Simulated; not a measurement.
# Re4O12, a composed functional: a self-consistent calculation at fixed positions

Program: an electronic-structure code (development build), plane waves with its own PAW datasets. The cell matches entry 1530718 of the Crystallography Open Database, at 1.008 times its volume per atom.

## Input

Lengths are in Å, energies in eV and positions fractional. Keys for the starting density, mixing and convergence are left out.

```yaml
crystal:
  lattice:
    - [-3.71533737, 3.71533737, 3.71533737]
    - [3.71533737, -3.71533737, 3.71533737]
    - [3.71533737, 3.71533737, -3.71533737]
  atoms:
    - { symbol: Re, position: [0.5, 0.5, 0.5] }
    - { symbol: Re, position: [0.0, 0.0, 0.5] }
    - { symbol: Re, position: [0.5, 0.0, 0.0] }
    - { symbol: Re, position: [0.0, 0.5, 0.0] }
    - { symbol: O, position: [0.4991, 0.2265, 0.2726] }
    - { symbol: O, position: [0.9539, 0.2265, 0.7274] }
    - { symbol: O, position: [0.5009, 0.7735, 0.7274] }
    - { symbol: O, position: [0.0461, 0.7735, 0.2726] }
    - { symbol: O, position: [0.2726, 0.4991, 0.2265] }
    - { symbol: O, position: [0.7274, 0.9539, 0.2265] }
    - { symbol: O, position: [0.7274, 0.5009, 0.7735] }
    - { symbol: O, position: [0.2726, 0.0461, 0.7735] }
    - { symbol: O, position: [0.2265, 0.2726, 0.4991] }
    - { symbol: O, position: [0.2265, 0.7274, 0.9539] }
    - { symbol: O, position: [0.7735, 0.7274, 0.5009] }
    - { symbol: O, position: [0.7735, 0.2726, 0.0461] }
kpoints:
  mp_grid: { grid: [4, 4, 4], shift: [0.5, 0.5, 0.5] }
magnetization:
  spin_polarized: false
scf:
  occupations: { method: fermi_dirac }
  lower_state_search: "off"
hamiltonian:
  pseudopotentials: { kind: paw }
  xc: { exchange: rpw86, correlation: vwn5 }
basis:
  ecutwfc: 420
```

## Result

- Free energy: -51094.4421 eV per cell, -3193.4026 eV per atom (its zero depends on the PAW datasets)
- Energy extrapolated to zero smearing: -51094.3613 eV per cell
- Valence electrons: 132
- k-points at the start of the run: 7
- Spin: not polarised

Electrons near each atom are the smooth valence density's integral over a sphere (radii in Å: Re 1.40, O 0.95). The spheres may overlap, only waves up to 11 Å⁻¹ are summed, and the values aren't ionic charges.

| Atom | Electrons |
|---|---|
| Re 1 | 14.91 |
| Re 2 | 14.91 |
| Re 3 | 14.91 |
| Re 4 | 14.91 |
| O 5 | 5.86 |
| O 6 | 5.86 |
| O 7 | 5.86 |
| O 8 | 5.86 |
| O 9 | 5.86 |
| O 10 | 5.86 |
| O 11 | 5.86 |
| O 12 | 5.86 |
| O 13 | 5.86 |
| O 14 | 5.86 |
| O 15 | 5.86 |
| O 16 | 5.86 |

Long-wave Fourier components of the smooth valence density, as the integral over the cell of the density times exp(-iG·r), in electrons:

| h k l | d, Å | Re | Im |
|---|---|---|---|
| 1 0 0 | 5.254 | -0.34 | 0.00 |
| 0 0 1 | 5.254 | -0.34 | 0.00 |
| 0 1 0 | 5.254 | -0.34 | 0.00 |
| 0 1 -1 | 5.254 | -0.34 | 0.00 |
| 1 0 -1 | 5.254 | -0.34 | 0.00 |
| 1 -1 0 | 5.254 | -0.34 | 0.00 |
| 1 1 -1 | 3.715 | -56.3 | 0.00 |
| 1 -1 1 | 3.715 | -56.3 | 0.00 |
| 1 -1 -1 | 3.715 | -56.3 | 0.00 |
| 0 1 1 | 3.034 | -0.49 | 0.00 |
| 0 1 -2 | 3.034 | -0.49 | 0.00 |
| 0 2 -1 | 3.034 | -0.49 | 0.00 |
| 1 0 1 | 3.034 | -0.49 | 0.00 |
| 1 0 -2 | 3.034 | -0.49 | 0.00 |

This state isn't known to be the ground state.
